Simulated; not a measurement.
# K4O5Cs2Fe2Zn, PBE: a self-consistent calculation at fixed positions

Program: an electronic-structure code (development build), plane waves with its own PAW datasets. The cell is a crystal's, with a point defect. It was generated, and needn't be a real material.

## Input

Lengths are in Å, energies in eV and positions fractional. Keys for the starting density, mixing and convergence are left out.

```yaml
crystal:
  lattice:
    - [3.864237, 5.8812, 0.142817]
    - [3.427185, -5.609641, -0.242316]
    - [0.319874, -0.228334, -7.393751]
  atoms:
    - { symbol: K, position: [0.779166, 0.231706, 0.009799] }
    - { symbol: K, position: [0.187795, 0.736108, 0.020721] }
    - { symbol: O, position: [0.574393, 0.847439, 0.757424] }
    - { symbol: O, position: [0.143608, 0.453052, 0.223192] }
    - { symbol: O, position: [0.428426, 0.112177, 0.247501] }
    - { symbol: O, position: [0.854142, 0.584091, 0.76257] }
    - { symbol: Cs, position: [0.321146, 0.339761, 0.792326] }
    - { symbol: Cs, position: [0.654685, 0.663168, 0.216099] }
    - { symbol: Fe, position: [0.198226, 0.195378, 0.327831] }
    - { symbol: Fe, position: [0.788618, 0.790008, 0.682993] }
    - { symbol: O, position: [0.987932, 0.981201, 0.500271] }
    - { symbol: K, position: [0.24967, 0.753049, 0.487199] }
    - { symbol: K, position: [0.76623, 0.254521, 0.494371] }
    - { symbol: Zn, position: [0.910864, 0.986265, 0.877309] }
kpoints:
  mp_grid: { grid: [3, 3, 3], shift: [0.5, 0.0, 0.5] }
magnetization:
  spin_polarized: false
scf:
  occupations: { method: fermi_dirac }
  lower_state_search: "off"
hamiltonian:
  pseudopotentials: { kind: paw }
  xc: pbe
basis:
  ecutwfc: 420
```

## Result

- Free energy: -32605.6700 eV per cell, -2328.9764 eV per atom (its zero depends on the PAW datasets)
- Energy extrapolated to zero smearing: -32605.3395 eV per cell
- Valence electrons: 128
- k-points at the start of the run: 14
- Spin: not polarised

Electrons near each atom are the smooth valence density's integral over a sphere (radii in Å: K 1.40, O 0.95, Cs 1.40, Fe 1.40, Zn 1.40). The spheres may overlap, only waves up to 11 Å⁻¹ are summed, and the values aren't ionic charges.

| Atom | Electrons |
|---|---|
| K 1 | 7.96 |
| K 2 | 7.99 |
| O 3 | 5.58 |
| O 4 | 5.56 |
| O 5 | 5.50 |
| O 6 | 5.66 |
| Cs 7 | 6.72 |
| Cs 8 | 6.71 |
| Fe 9 | 15.63 |
| Fe 10 | 17.40 |
| O 11 | 5.56 |
| K 12 | 7.87 |
| K 13 | 7.85 |
| Zn 14 | 11.90 |

Long-wave Fourier components of the smooth valence density, as its integral over the cell times exp(-iG·r), in electrons:

| h k l | d, Å | Re | Im |
|---|---|---|---|
| 0 0 1 | 7.376 | -5.71 | 5.63 |
| 1 0 0 | 6.363 | 18.3 | 6.45 |
| 0 1 0 | 5.926 | 15.5 | 4.18 |
| 1 -1 0 | 5.724 | 22.1 | 6.06 |
| 1 0 1 | 4.856 | -32.6 | 9.53 |
| 0 1 1 | 4.822 | -30.5 | 6.04 |
| 1 0 -1 | 4.781 | 32.4 | -1.58 |
| 1 -1 -1 | 4.676 | -4.13 | -7.33 |
| 0 1 -1 | 4.441 | 23.0 | -4.94 |
| 1 -1 1 | 4.382 | -12.0 | 15.2 |
| 0 0 2 | 3.688 | -14.0 | 9.27 |
| 1 1 0 | 3.632 | -7.55 | 5.80 |
| 2 -1 0 | 3.493 | 9.54 | 8.28 |
| 1 1 1 | 3.339 | -6.72 | 8.92 |

This state isn't known to be the ground state.
